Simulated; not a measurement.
# Pd4Sb4I4, RPBE: a self-consistent calculation at fixed positions

Program: an electronic-structure code (development build), plane waves with its own PAW datasets. The cell is a known structure type with other elements put in, at an estimated volume. It was generated, and needn't be a real material.

## Input

Lengths are in Å, energies in eV and positions fractional. Keys for the starting density, mixing and convergence are left out.

```yaml
crystal:
  lattice:
    - [6.740614, 0.0, 0.0]
    - [0.0, 6.740614, 0.0]
    - [0.0, 0.0, 6.740614]
  atoms:
    - { symbol: Pd, position: [0.99802, 0.99802, 0.99802] }
    - { symbol: Pd, position: [0.50198, 0.00198, 0.49802] }
    - { symbol: Pd, position: [0.49802, 0.50198, 0.00198] }
    - { symbol: Pd, position: [0.00198, 0.49802, 0.50198] }
    - { symbol: Sb, position: [0.62709, 0.62709, 0.62709] }
    - { symbol: Sb, position: [0.87291, 0.37291, 0.12709] }
    - { symbol: Sb, position: [0.12709, 0.87291, 0.37291] }
    - { symbol: Sb, position: [0.37291, 0.12709, 0.87291] }
    - { symbol: I, position: [0.37278, 0.37278, 0.37278] }
    - { symbol: I, position: [0.12722, 0.62722, 0.87278] }
    - { symbol: I, position: [0.87278, 0.12722, 0.62722] }
    - { symbol: I, position: [0.62722, 0.87278, 0.12722] }
kpoints:
  mp_grid: { grid: [3, 3, 3], shift: [0.0, 0.0, 0.0] }
magnetization:
  spin_polarized: false
scf:
  occupations: { method: gaussian, width: 0.0333 }
  lower_state_search: "off"
hamiltonian:
  pseudopotentials: { kind: paw }
  xc: rpbe
basis:
  ecutwfc: 420
```

## Result

- Free energy: -83983.6638 eV per cell, -6998.6387 eV per atom (its zero depends on the PAW datasets)
- Energy extrapolated to zero smearing: -83983.6610 eV per cell
- Valence electrons: 200
- k-points at the start of the run: 4
- Spin: not polarised

Electrons near each atom are the smooth valence density's integral over a sphere (radii in Å: Pd 1.40, Sb 1.40, I 1.40). The spheres may overlap, only waves up to 11 Å⁻¹ are summed, and the values aren't ionic charges.

| Atom | Electrons |
|---|---|
| Pd 1 | 17.29 |
| Pd 2 | 17.29 |
| Pd 3 | 17.29 |
| Pd 4 | 17.29 |
| Sb 5 | 12.95 |
| Sb 6 | 12.95 |
| Sb 7 | 12.95 |
| Sb 8 | 12.95 |
| I 9 | 15.11 |
| I 10 | 15.11 |
| I 11 | 15.11 |
| I 12 | 15.11 |

Long-wave Fourier components of the smooth valence density, as its integral over the cell times exp(-iG·r), in electrons:

| h k l | d, Å | Re | Im |
|---|---|---|---|
| 0 1 1 | 4.766 | 0.00 | 4.03 |
| 0 1 -1 | 4.766 | 0.00 | 4.03 |
| 1 0 1 | 4.766 | 0.00 | 4.03 |
| 1 0 -1 | 4.766 | 0.00 | -4.03 |
| 1 1 0 | 4.766 | 0.00 | 4.03 |
| 1 -1 0 | 4.766 | 0.00 | 4.03 |
| 1 1 1 | 3.892 | 24.3 | 2.37 |
| 1 1 -1 | 3.892 | 24.3 | -2.37 |
| 1 -1 1 | 3.892 | 24.3 | -2.37 |
| 1 -1 -1 | 3.892 | 24.3 | 2.37 |
| 0 0 2 | 3.370 | 48.5 | 0.00 |
| 0 2 0 | 3.370 | 48.5 | 0.00 |
| 2 0 0 | 3.370 | 48.5 | 0.00 |
| 0 1 2 | 3.014 | 0.00 | -2.48 |

This state isn't known to be the ground state.
